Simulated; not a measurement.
# Si2Sc2Au2, PBE: a self-consistent calculation at fixed positions

Program: an electronic-structure code (development build), plane waves with its own PAW datasets. The cell is a known structure type with other elements put in, at an estimated volume. It was generated, and needn't be a real material.

## Input

Lengths are in Å, energies in eV and positions fractional. Keys for the starting density, mixing and convergence are left out.

```yaml
crystal:
  lattice:
    - [4.177732, 0.0, 0.0]
    - [-2.088866, 3.618026, 0.0]
    - [0.0, 0.0, 6.789161]
  atoms:
    - { symbol: Si, position: [0.3333, 0.6667, 0.2886] }
    - { symbol: Si, position: [0.6666, 0.3333, 0.7886] }
    - { symbol: Sc, position: [0.0, 0.0, 0.9941] }
    - { symbol: Sc, position: [0.0, 0.0, 0.4941] }
    - { symbol: Au, position: [0.3333, 0.6667, 0.7] }
    - { symbol: Au, position: [0.6666, 0.3333, 0.2] }
kpoints:
  mp_grid: { grid: [5, 5, 3], shift: [0.0, 0.0, 0.0] }
magnetization:
  spin_polarized: false
scf:
  occupations: { method: fermi_dirac, width: 0.0391 }
  lower_state_search: "off"
hamiltonian:
  pseudopotentials: { kind: paw }
  xc: pbe
basis:
  ecutwfc: 420
```

## Result

- Free energy: -31846.2838 eV per cell, -5307.7140 eV per atom (its zero depends on the PAW datasets)
- Energy extrapolated to zero smearing: -31846.2789 eV per cell
- Valence electrons: 68
- k-points at the start of the run: 24
- Spin: not polarised

Electrons near each atom are the smooth valence density's integral over a sphere (radii in Å: Si 1.40, Sc 1.40, Au 1.40). The spheres may overlap, only waves up to 11 Å⁻¹ are summed, and the values aren't ionic charges.

| Atom | Electrons |
|---|---|
| Si 1 | 3.62 |
| Si 2 | 3.62 |
| Sc 3 | 9.65 |
| Sc 4 | 9.65 |
| Au 5 | 18.18 |
| Au 6 | 18.18 |

Long-wave Fourier components of the smooth valence density, as the integral over the cell of the density times exp(-iG·r), in electrons:

| h k l | d, Å | Re | Im |
|---|---|---|---|
| 0 1 0 | 3.618 | -0.57 | 0.00 |
| 1 0 0 | 3.618 | -0.58 | 0.00 |
| 1 -1 0 | 3.618 | -0.58 | 0.00 |
| 0 0 2 | 3.395 | -9.54 | -12.7 |
| 0 1 1 | 3.193 | -18.2 | -7.16 |
| 0 1 -1 | 3.193 | 18.2 | -7.16 |
| 1 0 1 | 3.193 | 18.1 | 7.16 |
| 1 0 -1 | 3.193 | -18.2 | 7.15 |
| 1 -1 1 | 3.193 | -18.1 | -7.16 |
| 1 -1 -1 | 3.193 | 18.2 | -7.15 |
| 0 1 2 | 2.476 | 18.6 | 6.09 |
| 0 1 -2 | 2.476 | 18.6 | -6.09 |
| 1 0 2 | 2.476 | 18.6 | 6.10 |
| 1 0 -2 | 2.476 | 18.6 | -6.09 |

This state isn't known to be the ground state.
